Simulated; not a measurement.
# O6Ti2Ba2, r2SCAN +U: a self-consistent calculation at fixed positions

Program: an electronic-structure code (development build), plane waves with its own PAW datasets. The cell matches entry 1542189 of the Crystallography Open Database, at 0.985 times its volume per atom.

## Input

Lengths are in Å, energies in eV and positions fractional. Keys for the starting density, mixing and convergence are left out.

```yaml
crystal:
  lattice:
    - [4.06253492, 0.0, 0.0]
    - [0.0, 4.06253492, 0.0]
    - [0.0, 0.0, 8.12506985]
  atoms:
    - { symbol: O, position: [0.0, 0.0, 0.25] }
    - { symbol: O, position: [0.0, 0.0, 0.75] }
    - { symbol: O, position: [0.5, 0.0, 0.0] }
    - { symbol: O, position: [0.5, 0.0, 0.5] }
    - { symbol: O, position: [0.0, 0.5, 0.0] }
    - { symbol: O, position: [0.0, 0.5, 0.5] }
    - { symbol: Ti, position: [0.5, 0.5, 0.25], spin: 1.0 }
    - { symbol: Ti, position: [0.5, 0.5, 0.75], spin: 1.0 }
    - { symbol: Ba, position: [0.0, 0.0, 0.0] }
    - { symbol: Ba, position: [0.0, 0.0, 0.5] }
kpoints:
  mp_grid: { grid: [5, 5, 3], shift: [0.0, 0.0, 0.5] }
magnetization:
  spin_polarized: true
scf:
  occupations: { method: fermi_dirac }
hamiltonian:
  pseudopotentials: { kind: paw }
  xc: r2scan
  hubbard:
    projectors: all-electron-ortho-atomic
    sites: [{ species: Ti, l: d, u_eff: 5.55 }]
basis:
  ecutwfc: 500
```

## Result

- Free energy: -20329.7903 eV per cell, -2032.9790 eV per atom (its zero depends on the PAW datasets)
- Energy extrapolated to zero smearing: -20329.7425 eV per cell
- Valence electrons: 80
- k-points at the start of the run: 12
- Spin: collinear
- Total spin moment of the cell: about 5.0 μB

Electrons near each atom are the smooth valence density's integral over a sphere (radii in Å: O 0.95, Ti 1.40, Ba 1.40). The spheres may overlap, only waves up to 11 Å⁻¹ are summed, and the values aren't ionic charges. The spin moments are the program's own, from other spheres that don't overlap.

| Atom | Electrons | Spin moment, μB |
|---|---|---|
| O 1 | 5.80 | 0.02 |
| O 2 | 5.80 | 0.02 |
| O 3 | 5.80 | 0.15 |
| O 4 | 5.80 | 0.15 |
| O 5 | 5.80 | 0.15 |
| O 6 | 5.80 | 0.15 |
| Ti 7 | 10.18 | 1.80 |
| Ti 8 | 10.18 | 1.80 |
| Ba 9 | 8.72 | 0.10 |
| Ba 10 | 8.72 | 0.10 |

Long-wave Fourier components of the smooth valence density, as its integral over the cell times exp(-iG·r), in electrons:

| h k l | d, Å | Re | Im |
|---|---|---|---|
| 0 0 2 | 4.062 | 4.15 | 0.00 |
| 0 1 0 | 4.062 | 4.13 | 0.00 |
| 1 0 0 | 4.062 | 4.13 | 0.00 |
| 0 1 2 | 2.873 | 11.5 | 0.00 |
| 0 1 -2 | 2.873 | 11.5 | 0.00 |
| 1 0 2 | 2.873 | 11.5 | 0.00 |
| 1 0 -2 | 2.873 | 11.5 | 0.00 |
| 1 1 0 | 2.873 | 11.5 | 0.00 |
| 1 -1 0 | 2.873 | 11.5 | 0.00 |
| 1 1 2 | 2.345 | -30.2 | 0.00 |
| 1 1 -2 | 2.345 | -30.2 | 0.00 |
| 1 -1 2 | 2.345 | -30.2 | 0.00 |
| 1 -1 -2 | 2.345 | -30.2 | 0.00 |
| 0 0 4 | 2.031 | 31.2 | 0.00 |

This state isn't known to be the ground state.
